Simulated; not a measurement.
# Se4CrNb2, LDA +U with spin-orbit coupling: a self-consistent calculation at fixed positions

Program: an electronic-structure code (development build), plane waves with its own PAW datasets. The cell matches entry 1527788 of the Crystallography Open Database, at 1.008 times its volume per atom.

## Input

Lengths are in Å, energies in eV and positions fractional. Keys for the starting density, mixing and convergence are left out.

```yaml
crystal:
  lattice:
    - [0.0, 3.490382, 0.0]
    - [3.984941, -1.745191, 5.509549]
    - [3.048965, 0.0, -5.509549]
  atoms:
    - { symbol: Se, position: [0.6353, 0.2706, 0.9746] }
    - { symbol: Se, position: [0.3647, 0.7294, 0.0254] }
    - { symbol: Cr, position: [0.0, 0.0, 0.0], spin: 3, spin_axis: [0.4842, 0.0, -0.87496] }
    - { symbol: Se, position: [0.899, 0.798, 0.554] }
    - { symbol: Se, position: [0.101, 0.202, 0.446] }
    - { symbol: Nb, position: [0.2575, 0.515, 0.32], spin: -1, spin_axis: [0.4842, 0.0, -0.87496] }
    - { symbol: Nb, position: [0.7425, 0.485, 0.68], spin: 1, spin_axis: [0.4842, 0.0, -0.87496] }
kpoints:
  mp_grid: { grid: [5, 3, 3], shift: [0.0, 0.0, 0.5] }
magnetization:
  noncollinear: true
  spin_orbit: true
scf:
  occupations: { method: cold, width: 0.0302 }
hamiltonian:
  pseudopotentials: { kind: paw_fr }
  xc: lda
  hubbard:
    projectors: all-electron-ortho-atomic
    sites: [{ species: Nb, l: d, u_eff: 0.97 }]
basis:
  ecutwfc: 420
```

## Result

- Free energy: -33746.8030 eV per cell, -4820.9719 eV per atom (its zero depends on the PAW datasets)
- Energy extrapolated to zero smearing: -33746.8030 eV per cell
- Valence electrons: 104
- k-points at the start of the run: 45
- Spin: spinor wavefunctions
- Total spin moment of the cell: about (1.7, 2.4, -0.3) μB

Electrons near each atom are the smooth valence density's integral over a sphere (radii in Å: Se 1.40, Cr 1.40, Nb 1.40). The spheres may overlap, only waves up to 11 Å⁻¹ are summed, and the values aren't ionic charges. The spin moments are the program's own, under a smooth weight round each atom that overlaps its neighbours', so an atom can show some of a neighbour's spin and they needn't add up to the total.

| Atom | Electrons | Spin moment (x, y, z), μB |
|---|---|---|
| Se 1 | 15.16 | 0.00, 0.00, 0.00 |
| Se 2 | 15.16 | 0.00, 0.00, 0.00 |
| Cr 3 | 13.31 | 1.51, 2.23, -0.32 |
| Se 4 | 15.28 | 0.00, 0.00, 0.00 |
| Se 5 | 15.28 | 0.00, 0.00, 0.00 |
| Nb 6 | 11.45 | -0.01, -0.03, 0.00 |
| Nb 7 | 11.45 | -0.01, -0.03, 0.00 |

Eigenvalues of the Hubbard occupation matrices (spin and orbital together):

- Nb 6 4d: 0.33 0.34 0.36 0.37 0.38 0.39 0.48 0.54 0.55 0.57
- Nb 7 4d: 0.33 0.34 0.36 0.37 0.38 0.39 0.48 0.54 0.55 0.57

Long-wave Fourier components of the smooth valence density, as its integral over the cell times exp(-iG·r), in electrons:

| h k l | d, Å | Re | Im |
|---|---|---|---|
| 0 1 0 | 6.154 | -4.36 | 0.00 |
| 0 0 1 | 5.699 | 4.41 | 0.00 |
| 0 1 -1 | 5.510 | 12.4 | 0.00 |
| 0 1 1 | 3.504 | 4.85 | 0.00 |
| 0 2 -1 | 3.373 | 7.34 | 0.00 |
| 1 0 0 | 3.358 | 12.7 | 0.00 |
| 1 -1 0 | 3.358 | 12.6 | 0.00 |
| 0 1 -2 | 3.146 | 1.60 | 0.00 |
| 0 2 0 | 3.077 | -16.5 | 0.00 |
| 1 -1 1 | 3.052 | -1.87 | 0.00 |
| 1 0 -1 | 3.052 | -1.87 | 0.00 |
| 0 0 2 | 2.850 | 37.4 | 0.00 |
| 1 0 1 | 2.757 | -37.4 | 0.00 |
| 1 -1 -1 | 2.757 | -37.4 | 0.00 |

This state isn't known to be the ground state.
